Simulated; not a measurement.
# Ti2H4Re, PBE: a self-consistent calculation at fixed positions

Program: an electronic-structure code (development build), plane waves with its own PAW datasets. The cell is a crystal's, with a point defect. It was generated, and needn't be a real material.

## Input

Lengths are in Å, energies in eV and positions fractional. Keys for the starting density, mixing and convergence are left out.

```yaml
crystal:
  lattice:
    - [-2.3638, 0.030155, 2.377808]
    - [2.371876, -0.018038, 2.385885]
    - [-0.048193, 4.724526, 0.012117]
  atoms:
    - { symbol: Ti, position: [0.022078, 0.93659, 0.993749], spin: 1, spin_axis: [-0.0102, 0.99994, 0.00256] }
    - { symbol: Ti, position: [0.458821, 0.491925, 0.496577], spin: -1, spin_axis: [-0.0102, 0.99994, 0.00256] }
    - { symbol: H, position: [0.029869, 0.507843, 0.251885] }
    - { symbol: H, position: [0.502526, 0.98505, 0.751821] }
    - { symbol: H, position: [0.009608, 0.49074, 0.769866] }
    - { symbol: H, position: [0.527608, 0.033005, 0.245324] }
    - { symbol: Re, position: [0.949097, 0.917196, 0.505674], spin: 2, spin_axis: [-0.0102, 0.99994, 0.00256] }
kpoints:
  mp_grid: { grid: [5, 5, 4], shift: [0.0, 0.5, 0.0] }
magnetization:
  noncollinear: true
  spin_orbit: false
scf:
  occupations: { method: cold, width: 0.1031 }
hamiltonian:
  pseudopotentials: { kind: paw }
  xc: pbe
basis:
  ecutwfc: 420
```

## Result

- Free energy: -15927.0779 eV per cell, -2275.2968 eV per atom (its zero depends on the PAW datasets)
- Energy extrapolated to zero smearing: -15927.0771 eV per cell
- Valence electrons: 43
- k-points at the start of the run: 51
- Spin: spinor wavefunctions, with every site's spin moment under 0.01 μB

Electrons near each atom are the smooth valence density's integral over a sphere (radii in Å: Ti 1.40, H 0.66, Re 1.40). The spheres may overlap, only waves up to 11 Å⁻¹ are summed, and the values aren't ionic charges.

| Atom | Electrons |
|---|---|
| Ti 1 | 11.53 |
| Ti 2 | 12.22 |
| H 3 | 0.74 |
| H 4 | 0.72 |
| H 5 | 0.72 |
| H 6 | 0.70 |
| Re 7 | 14.83 |

Long-wave Fourier components of the smooth valence density, as its integral over the cell times exp(-iG·r), in electrons:

| h k l | d, Å | Re | Im |
|---|---|---|---|
| 0 0 1 | 4.724 | -11.6 | 0.58 |
| 0 1 0 | 3.364 | 7.40 | 7.34 |
| 1 0 0 | 3.352 | 9.01 | -0.30 |
| 1 0 1 | 2.757 | 6.19 | -0.89 |
| 0 1 -1 | 2.754 | 6.92 | -1.50 |
| 0 1 1 | 2.726 | 6.14 | -0.18 |
| 1 0 -1 | 2.711 | 6.26 | -2.19 |
| 1 1 0 | 2.382 | 13.5 | 8.35 |
| 1 -1 0 | 2.368 | 14.8 | -2.90 |
| 0 0 2 | 2.362 | 15.9 | 0.42 |
| 1 -1 1 | 2.134 | -5.63 | -2.47 |
| 1 1 1 | 2.131 | -3.19 | -3.88 |
| 1 1 -1 | 2.122 | -3.52 | -4.19 |
| 1 -1 -1 | 2.099 | -5.69 | -2.95 |

This state isn't known to be the ground state.
